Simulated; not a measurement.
# BaZr4Co3, PBE with spin-orbit coupling: a self-consistent calculation at fixed positions

Program: an electronic-structure code (development build), plane waves with its own PAW datasets. The cell is a known structure type with other elements put in, then strained and with its atoms displaced. It was generated, and needn't be a real material.

## Input

Lengths are in Å, energies in eV and positions fractional. Keys for the starting density, mixing and convergence are left out.

```yaml
crystal:
  lattice:
    - [4.370114, -0.120464, -0.05963]
    - [-0.120464, 4.604322, 0.031453]
    - [-0.111398, 0.058758, 7.903931]
  atoms:
    - { symbol: Ba, position: [0.981671, 0.999432, 0.998214] }
    - { symbol: Zr, position: [0.992882, 0.478381, 0.322349] }
    - { symbol: Zr, position: [0.499683, 0.987954, 0.322364] }
    - { symbol: Zr, position: [0.015711, 0.496101, 0.678706] }
    - { symbol: Zr, position: [0.503665, 0.999782, 0.678213] }
    - { symbol: Co, position: [0.999465, 0.000702, 0.50421], spin: 3, spin_axis: [-0.01409, 0.00743, 0.99987] }
    - { symbol: Co, position: [0.500917, 0.49519, 0.136359], spin: 3, spin_axis: [-0.01409, 0.00743, 0.99987] }
    - { symbol: Co, position: [0.491334, 0.494394, 0.865813], spin: 3, spin_axis: [-0.01409, 0.00743, 0.99987] }
kpoints:
  mp_grid: { grid: [4, 4, 3], shift: [0.0, 0.5, 0.5] }
magnetization:
  noncollinear: true
  spin_orbit: true
scf:
  occupations: { method: fermi_dirac }
hamiltonian:
  pseudopotentials: { kind: paw_fr }
  xc: pbe
basis:
  ecutwfc: 420
```

## Result

- Free energy: -38071.3880 eV per cell, -4758.9235 eV per atom (its zero depends on the PAW datasets)
- Energy extrapolated to zero smearing: -38071.2646 eV per cell
- Valence electrons: 109
- k-points at the start of the run: 48
- Spin: spinor wavefunctions, with every site's spin moment under 0.01 μB

Electrons near each atom are the smooth valence density's integral over a sphere (radii in Å: Ba 1.40, Zr 1.40, Co 1.39). The spheres may overlap, only waves up to 11 Å⁻¹ are summed, and the values aren't ionic charges.

| Atom | Electrons |
|---|---|
| Ba 1 | 7.51 |
| Zr 2 | 10.23 |
| Zr 3 | 10.23 |
| Zr 4 | 10.24 |
| Zr 5 | 10.26 |
| Co 6 | 17.14 |
| Co 7 | 16.93 |
| Co 8 | 16.94 |

Long-wave Fourier components of the smooth valence density, as its integral over the cell times exp(-iG·r), in electrons:

| h k l | d, Å | Re | Im |
|---|---|---|---|
| 0 0 1 | 7.901 | -5.11 | 0.43 |
| 0 1 0 | 4.599 | -8.75 | -1.75 |
| 1 0 0 | 4.364 | -8.97 | -0.28 |
| 0 1 1 | 3.998 | -28.1 | 0.28 |
| 0 1 -1 | 3.952 | -27.6 | -0.76 |
| 0 0 2 | 3.951 | -3.45 | -0.49 |
| 1 0 -1 | 3.865 | -29.1 | -0.39 |
| 1 0 1 | 3.777 | -26.0 | 0.71 |
| 1 -1 0 | 3.254 | 17.6 | 2.35 |
| 1 1 0 | 3.084 | 17.7 | 0.88 |
| 1 -1 -1 | 3.040 | 18.4 | -0.92 |
| 0 1 2 | 3.016 | 19.7 | -0.27 |
| 1 -1 1 | 2.978 | 17.0 | -0.43 |
| 0 1 -2 | 2.977 | 19.1 | 1.00 |

This state isn't known to be the ground state.
